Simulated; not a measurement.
# B2Ge5Ir6, BLYP: a self-consistent calculation at fixed positions

Program: an electronic-structure code (development build), plane waves with its own PAW datasets. The cell is a known structure type with other elements put in, at an estimated volume. It was generated, and needn't be a real material.

## Input

Lengths are in Å, energies in eV and positions fractional. Keys for the starting density, mixing and convergence are left out.

```yaml
crystal:
  lattice:
    - [3.12266, 5.408601, 0.0]
    - [-3.12266, 5.408601, 0.0]
    - [0.0, 0.0, 5.315579]
  atoms:
    - { symbol: B, position: [0.0, 0.0, 0.5] }
    - { symbol: Ge, position: [0.0, 0.5982, 0.0] }
    - { symbol: Ge, position: [0.5982, 0.4018, 0.0] }
    - { symbol: Ge, position: [0.4018, 0.0, 0.0] }
    - { symbol: B, position: [0.0, 0.0, 0.0] }
    - { symbol: Ge, position: [0.3333, 0.3334, 0.5] }
    - { symbol: Ge, position: [0.6667, 0.6666, 0.5] }
    - { symbol: Ir, position: [0.2551, 0.7449, 0.2542] }
    - { symbol: Ir, position: [0.7449, 0.0, 0.7458] }
    - { symbol: Ir, position: [0.0, 0.2551, 0.2542] }
    - { symbol: Ir, position: [0.2551, 0.7449, 0.7458] }
    - { symbol: Ir, position: [0.7449, 0.0, 0.2542] }
    - { symbol: Ir, position: [0.0, 0.2551, 0.7458] }
kpoints:
  mp_grid: { grid: [4, 4, 4], shift: [0.0, 0.0, 0.5] }
magnetization:
  spin_polarized: false
scf:
  occupations: { method: gaussian, width: 0.234 }
  lower_state_search: "off"
hamiltonian:
  pseudopotentials: { kind: paw }
  xc: blyp
basis:
  ecutwfc: 420
```

## Result

- Free energy: -93601.6633 eV per cell, -7200.1279 eV per atom (its zero depends on the PAW datasets)
- Energy extrapolated to zero smearing: -93601.6039 eV per cell
- Valence electrons: 178
- k-points at the start of the run: 14
- Spin: not polarised

Electrons near each atom are the smooth valence density's integral over a sphere (radii in Å: B 1.15, Ge 1.40, Ir 1.40). The spheres may overlap, only waves up to 11 Å⁻¹ are summed, and the values aren't ionic charges.

| Atom | Electrons |
|---|---|
| B 1 | 3.97 |
| Ge 2 | 13.35 |
| Ge 3 | 13.35 |
| Ge 4 | 13.35 |
| B 5 | 3.89 |
| Ge 6 | 13.03 |
| Ge 7 | 13.03 |
| Ir 8 | 16.58 |
| Ir 9 | 16.58 |
| Ir 10 | 16.58 |
| Ir 11 | 16.58 |
| Ir 12 | 16.58 |
| Ir 13 | 16.58 |

Long-wave Fourier components of the smooth valence density, as its integral over the cell times exp(-iG·r), in electrons:

| h k l | d, Å | Re | Im |
|---|---|---|---|
| 0 1 0 | 5.409 | 11.5 | 0.00 |
| 1 0 0 | 5.409 | 11.5 | 0.00 |
| 1 1 0 | 5.409 | 11.5 | 0.00 |
| 0 0 1 | 5.316 | 9.81 | 0.00 |
| 0 1 1 | 3.791 | 3.43 | 0.00 |
| 0 1 -1 | 3.791 | 3.43 | 0.00 |
| 1 0 1 | 3.791 | 3.42 | 0.00 |
| 1 0 -1 | 3.791 | 3.42 | 0.00 |
| 1 1 1 | 3.791 | 3.42 | 0.00 |
| 1 1 -1 | 3.791 | 3.42 | 0.00 |
| 1 2 0 | 3.123 | -12.2 | 22.0 |
| 1 -1 0 | 3.123 | -12.2 | 22.0 |
| 2 1 0 | 3.123 | -12.2 | -22.0 |
| 0 2 0 | 2.704 | -9.40 | 0.00 |

This state isn't known to be the ground state.
